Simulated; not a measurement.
# Li4H4Al6, r2SCAN: a self-consistent calculation at fixed positions

Program: an electronic-structure code (development build), plane waves with its own PAW datasets. The cell is a stack of two films. It was generated, and needn't be a real material.

## Input

Lengths are in Å, energies in eV and positions fractional. Keys for the starting density, mixing and convergence are left out.

```yaml
crystal:
  lattice:
    - [2.942809, -0.055646, 0.037475]
    - [-0.789753, 2.602202, 0.032055]
    - [0.295168, 0.349996, 22.566636]
  atoms:
    - { symbol: Li, position: [0.801764, 0.344322, 0.027577] }
    - { symbol: Li, position: [0.515558, 0.70629, 0.119156] }
    - { symbol: Li, position: [0.188193, 0.976086, 0.220448] }
    - { symbol: Li, position: [0.855415, 0.482953, 0.318466] }
    - { symbol: H, position: [0.131356, 0.084684, 0.071856] }
    - { symbol: H, position: [0.837106, 0.54909, 0.169531] }
    - { symbol: H, position: [0.452899, 0.761607, 0.275239] }
    - { symbol: H, position: [0.198673, 0.191286, 0.366077] }
    - { symbol: Al, position: [0.07272, 0.453373, 0.44623] }
    - { symbol: Al, position: [0.543716, 0.908477, 0.550338] }
    - { symbol: Al, position: [0.997221, 0.470134, 0.648773] }
    - { symbol: Al, position: [0.523089, 0.084744, 0.731608] }
    - { symbol: Al, position: [0.999337, 0.53271, 0.838451] }
    - { symbol: Al, position: [0.480592, 0.025213, 0.926331] }
kpoints:
  mp_grid: { grid: [6, 7, 1], shift: [0.5, 0.5, 0.0] }
magnetization:
  spin_polarized: false
scf:
  occupations: { method: fermi_dirac, width: 0.0452 }
  lower_state_search: "off"
hamiltonian:
  pseudopotentials: { kind: paw }
  xc: r2scan
basis:
  ecutwfc: 500
```

## Result

- Free energy: -4126.9502 eV per cell, -294.7822 eV per atom (its zero depends on the PAW datasets)
- Energy extrapolated to zero smearing: -4126.9355 eV per cell
- Valence electrons: 34
- k-points at the start of the run: 21
- Spin: not polarised

Electrons near each atom are the smooth valence density's integral over a sphere (radii in Å: Li 1.40, H 0.66, Al 1.40). The spheres may overlap, only waves up to 11 Å⁻¹ are summed, and the values aren't ionic charges.

| Atom | Electrons |
|---|---|
| Li 1 | 2.88 |
| Li 2 | 2.92 |
| Li 3 | 2.87 |
| Li 4 | 2.86 |
| H 5 | 0.67 |
| H 6 | 0.68 |
| H 7 | 0.68 |
| H 8 | 0.64 |
| Al 9 | 1.94 |
| Al 10 | 2.03 |
| Al 11 | 2.28 |
| Al 12 | 2.22 |
| Al 13 | 2.14 |
| Al 14 | 2.14 |

Long-wave Fourier components of the smooth valence density, as its integral over the cell times exp(-iG·r), in electrons:

| h k l | d, Å | Re | Im |
|---|---|---|---|
| 0 0 1 | 22.552 | 1.50 | -2.18 |
| 0 0 2 | 11.276 | -1.30 | -1.53 |
| 0 0 3 | 7.517 | 0.81 | 0.07 |
| 0 0 4 | 5.638 | -0.41 | -1.22 |
| 0 0 5 | 4.510 | -1.86 | -0.85 |
| 0 0 6 | 3.759 | 0.71 | -0.92 |
| 0 0 7 | 3.222 | 0.12 | -1.43 |
| 0 0 8 | 2.819 | -0.41 | 0.62 |
| 1 0 0 | 2.799 | 0.95 | 0.83 |
| 1 0 1 | 2.789 | -1.12 | 0.52 |
| 1 0 -1 | 2.766 | -0.19 | 1.85 |
| 1 0 2 | 2.738 | -0.19 | 3.17 |
| 1 0 -2 | 2.695 | -0.36 | 0.22 |
| 1 0 3 | 2.653 | 2.82 | 2.53 |

This state isn't known to be the ground state.
